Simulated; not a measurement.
# HTb2Si4Al6, r2SCAN: a self-consistent calculation at fixed positions

Program: an electronic-structure code (development build), plane waves with its own PAW datasets. The cell is a known structure type with other elements put in, then strained and with its atoms displaced. It was generated, and needn't be a real material.

## Input

Lengths are in Å, energies in eV and positions fractional. Keys for the starting density, mixing and convergence are left out.

```yaml
crystal:
  lattice:
    - [3.926938, 0.044513, -0.063206]
    - [-1.92492, 3.679768, -0.065909]
    - [-2.205939, 0.75692, 16.73539]
  atoms:
    - { symbol: H, position: [0.047992, 0.049851, 0.001023] }
    - { symbol: Tb, position: [0.464609, 0.64478, 0.308339] }
    - { symbol: Tb, position: [0.612146, 0.50763, 0.699609] }
    - { symbol: Si, position: [0.154238, 0.867171, 0.405432] }
    - { symbol: Si, position: [0.939854, 0.170878, 0.600756] }
    - { symbol: Si, position: [0.76709, 0.29027, 0.194873] }
    - { symbol: Si, position: [0.213444, 0.669336, 0.788659] }
    - { symbol: Al, position: [0.794014, 0.184472, 0.435494] }
    - { symbol: Al, position: [0.141425, 0.811848, 0.552204] }
    - { symbol: Al, position: [0.605452, 0.320473, 0.049858] }
    - { symbol: Al, position: [0.284749, 0.738509, 0.958267] }
    - { symbol: Al, position: [0.022287, 0.897262, 0.154607] }
    - { symbol: Al, position: [0.977807, 0.060538, 0.853759] }
kpoints:
  mp_grid: { grid: [5, 5, 1], shift: [0.5, 0.0, 0.5] }
magnetization:
  spin_polarized: false
scf:
  occupations: { method: fermi_dirac, width: 0.0204 }
  lower_state_search: standard
hamiltonian:
  pseudopotentials: { kind: paw }
  xc: r2scan
basis:
  ecutwfc: 500
```

## Result

- Free energy: -25716.1819 eV per cell, -1978.1678 eV per atom (its zero depends on the PAW datasets)
- Energy extrapolated to zero smearing: -25716.1774 eV per cell
- Valence electrons: 73
- k-points at the start of the run: 13
- Spin: not polarised

Electrons near each atom are the smooth valence density's integral over a sphere (radii in Å: H 0.66, Tb 1.40, Si 1.40, Al 1.40). The spheres may overlap, only waves up to 11 Å⁻¹ are summed, and the values aren't ionic charges.

| Atom | Electrons |
|---|---|
| H 1 | 0.55 |
| Tb 2 | 16.94 |
| Tb 3 | 17.05 |
| Si 4 | 3.80 |
| Si 5 | 3.58 |
| Si 6 | 3.58 |
| Si 7 | 3.58 |
| Al 8 | 2.32 |
| Al 9 | 2.27 |
| Al 10 | 2.04 |
| Al 11 | 1.93 |
| Al 12 | 2.16 |
| Al 13 | 2.02 |

Long-wave Fourier components of the smooth valence density, as its integral over the cell times exp(-iG·r), in electrons:

| h k l | d, Å | Re | Im |
|---|---|---|---|
| 0 0 1 | 16.712 | -12.1 | 0.12 |
| 0 0 2 | 8.356 | -23.4 | 0.82 |
| 0 0 3 | 5.571 | 22.6 | -2.96 |
| 0 0 4 | 4.178 | 4.12 | 0.15 |
| 0 1 0 | 3.702 | -18.1 | 11.0 |
| 0 1 1 | 3.630 | 12.8 | -9.54 |
| 0 1 -1 | 3.598 | -1.74 | 1.40 |
| 1 0 -1 | 3.488 | 13.8 | -4.59 |
| 1 0 0 | 3.476 | -17.0 | 4.44 |
| 1 -1 -1 | 3.430 | -19.4 | -7.08 |
| 0 1 2 | 3.411 | 8.58 | -5.35 |
| 1 -1 0 | 3.405 | 12.3 | 3.04 |
| 0 1 -2 | 3.359 | 27.2 | -10.9 |
| 1 0 -2 | 3.357 | 7.69 | -2.22 |

This state isn't known to be the ground state.
